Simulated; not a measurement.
# Cl4Gd2, LDA +U: a self-consistent calculation at fixed positions

Program: an electronic-structure code (development build), plane waves with its own PAW datasets. The cell is a known structure type with other elements put in, at an estimated volume. It was generated, and needn't be a real material.

## Input

Lengths are in Å, energies in eV and positions fractional. Keys for the starting density, mixing and convergence are left out.

```yaml
crystal:
  lattice:
    - [6.45115297, 0.0, 0.0]
    - [0.0, 6.73236241, 0.0]
    - [0.0, 0.0, 4.2543901]
  atoms:
    - { symbol: Cl, position: [0.275, 0.325, 0.0] }
    - { symbol: Cl, position: [0.725, 0.675, 0.0] }
    - { symbol: Cl, position: [0.775, 0.175, 0.5] }
    - { symbol: Cl, position: [0.225, 0.825, 0.5] }
    - { symbol: Gd, position: [0.0, 0.0, 0.0], spin: 7, spin_axis: [1.0, 0.0, 0.0] }
    - { symbol: Gd, position: [0.5, 0.5, 0.5], spin: 7, spin_axis: [-0.5, 0.86602, 0.0] }
kpoints:
  mp_grid: { grid: [3, 3, 4], shift: [0.0, 0.0, 0.5] }
magnetization:
  noncollinear: true
  spin_orbit: false
scf:
  occupations: { method: gaussian, width: 0.0335 }
hamiltonian:
  pseudopotentials: { kind: paw }
  xc: lda
  hubbard:
    projectors: all-electron-ortho-atomic
    sites: [{ species: Gd, l: f, u: 5.88, j: 0.51 }]
basis:
  ecutwfc: 420
```

## Result

- Free energy: -22440.2875 eV per cell, -3740.0479 eV per atom (its zero depends on the PAW datasets)
- Energy extrapolated to zero smearing: -22440.2866 eV per cell
- Valence electrons: 64
- k-points at the start of the run: 10
- Spin: spinor wavefunctions
- Total spin moment of the cell: about (8.1, 13.8, 0.0) μB

Electrons near each atom are the smooth valence density's integral over a sphere (radii in Å: Cl 1.28, Gd 1.40). The spheres may overlap, only waves up to 11 Å⁻¹ are summed, and the values aren't ionic charges. The spin moments are the program's own, under a smooth weight round each atom that overlaps its neighbours', so an atom can show some of a neighbour's spin and they needn't add up to the total.

| Atom | Electrons | Spin moment (x, y, z), μB |
|---|---|---|
| Cl 1 | 6.21 | 0.01, 0.03, 0.00 |
| Cl 2 | 6.21 | 0.01, 0.03, 0.00 |
| Cl 3 | 6.21 | 0.01, 0.03, 0.00 |
| Cl 4 | 6.21 | 0.01, 0.03, 0.00 |
| Gd 5 | 15.66 | 3.58, 6.06, 0.00 |
| Gd 6 | 15.66 | 3.58, 6.06, 0.00 |

Eigenvalues of the Hubbard occupation matrices (spin and orbital together):

- Gd 5 4f: 0.00 0.00 0.00 0.00 0.00 0.01 0.01 1.00 1.00 1.00 1.00 1.00 1.00 1.00
- Gd 6 4f: 0.00 0.00 0.00 0.00 0.00 0.01 0.01 1.00 1.00 1.00 1.00 1.00 1.00 1.00

Long-wave Fourier components of the smooth valence density, as its integral over the cell times exp(-iG·r), in electrons:

| h k l | d, Å | Re | Im |
|---|---|---|---|
| 1 1 0 | 4.658 | 28.8 | 0.00 |
| 1 -1 0 | 4.658 | 28.8 | 0.00 |
| 0 1 1 | 3.596 | 15.9 | 0.00 |
| 0 1 -1 | 3.596 | 15.9 | 0.00 |
| 1 0 1 | 3.552 | 20.9 | 0.00 |
| 1 0 -1 | 3.552 | 20.9 | 0.00 |
| 0 2 0 | 3.366 | 13.3 | 0.00 |
| 2 0 0 | 3.226 | 7.46 | 0.00 |
| 1 1 1 | 3.141 | -13.1 | 0.00 |
| 1 1 -1 | 3.141 | -13.1 | 0.00 |
| 1 -1 1 | 3.141 | 13.1 | 0.00 |
| 1 -1 -1 | 3.141 | 13.1 | 0.00 |
| 1 2 0 | 2.984 | 11.1 | 0.00 |
| 1 -2 0 | 2.984 | -11.1 | 0.00 |

This state isn't known to be the ground state.
